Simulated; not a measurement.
# F6Br2, PBE: a self-consistent calculation at fixed positions

Program: an electronic-structure code (development build), plane waves with its own PAW datasets. The cell is strained, with displaced atoms. It was generated, and needn't be a real material.

## Input

Lengths are in Å, energies in eV and positions fractional. Keys for the starting density, mixing and convergence are left out.

```yaml
crystal:
  lattice:
    - [2.708688, 3.727916, -0.001805]
    - [2.707319, -3.72692, -5.0e-05]
    - [0.002312, 0.001592, -6.758868]
  atoms:
    - { symbol: F, position: [0.126371, 0.883482, 0.027735] }
    - { symbol: F, position: [0.871086, 0.123279, 0.540718] }
    - { symbol: F, position: [0.556491, 0.444098, 0.771973] }
    - { symbol: F, position: [0.448177, 0.560992, 0.260658] }
    - { symbol: F, position: [0.234212, 0.710889, 0.690118] }
    - { symbol: F, position: [0.76403, 0.239625, 0.184676] }
    - { symbol: Br, position: [0.315005, 0.658198, 0.924845] }
    - { symbol: Br, position: [0.66902, 0.352485, 0.464958] }
kpoints:
  mp_grid: { grid: [4, 4, 3], shift: [0.5, 0.5, 0.0] }
magnetization:
  spin_polarized: false
scf:
  occupations: { method: fermi_dirac }
  lower_state_search: "off"
hamiltonian:
  pseudopotentials: { kind: paw }
  xc: pbe
basis:
  ecutwfc: 420
```

## Result

- Free energy: -10405.6176 eV per cell, -1300.7022 eV per atom (its zero depends on the PAW datasets)
- Energy extrapolated to zero smearing: -10405.6175 eV per cell
- Valence electrons: 56
- k-points at the start of the run: 24
- Spin: not polarised

Electrons near each atom are the smooth valence density's integral over a sphere (radii in Å: F 0.96, Br 1.40). The spheres may overlap, only waves up to 11 Å⁻¹ are summed, and the values aren't ionic charges.

| Atom | Electrons |
|---|---|
| F 1 | 6.73 |
| F 2 | 6.73 |
| F 3 | 6.67 |
| F 4 | 6.61 |
| F 5 | 6.77 |
| F 6 | 6.55 |
| Br 7 | 7.38 |
| Br 8 | 6.52 |

Long-wave Fourier components of the smooth valence density, as its integral over the cell times exp(-iG·r), in electrons:

| h k l | d, Å | Re | Im |
|---|---|---|---|
| 0 0 1 | 6.759 | 0.38 | 1.69 |
| 1 0 0 | 4.383 | -5.74 | 0.14 |
| 0 1 0 | 4.381 | -8.51 | -0.10 |
| 1 -1 0 | 3.727 | -5.75 | 1.51 |
| 1 0 1 | 3.679 | 7.31 | -8.78 |
| 0 1 1 | 3.677 | -5.77 | 6.40 |
| 0 1 -1 | 3.676 | 7.50 | 9.96 |
| 1 0 -1 | 3.676 | -6.99 | -9.24 |
| 0 0 2 | 3.379 | -4.32 | -6.59 |
| 1 -1 1 | 3.265 | 3.41 | -7.30 |
| 1 -1 -1 | 3.263 | -3.12 | -6.07 |
| 1 1 0 | 2.708 | 33.7 | 1.21 |
| 1 0 2 | 2.677 | 15.0 | -6.16 |
| 0 1 2 | 2.676 | 13.4 | -6.49 |

This state isn't known to be the ground state.
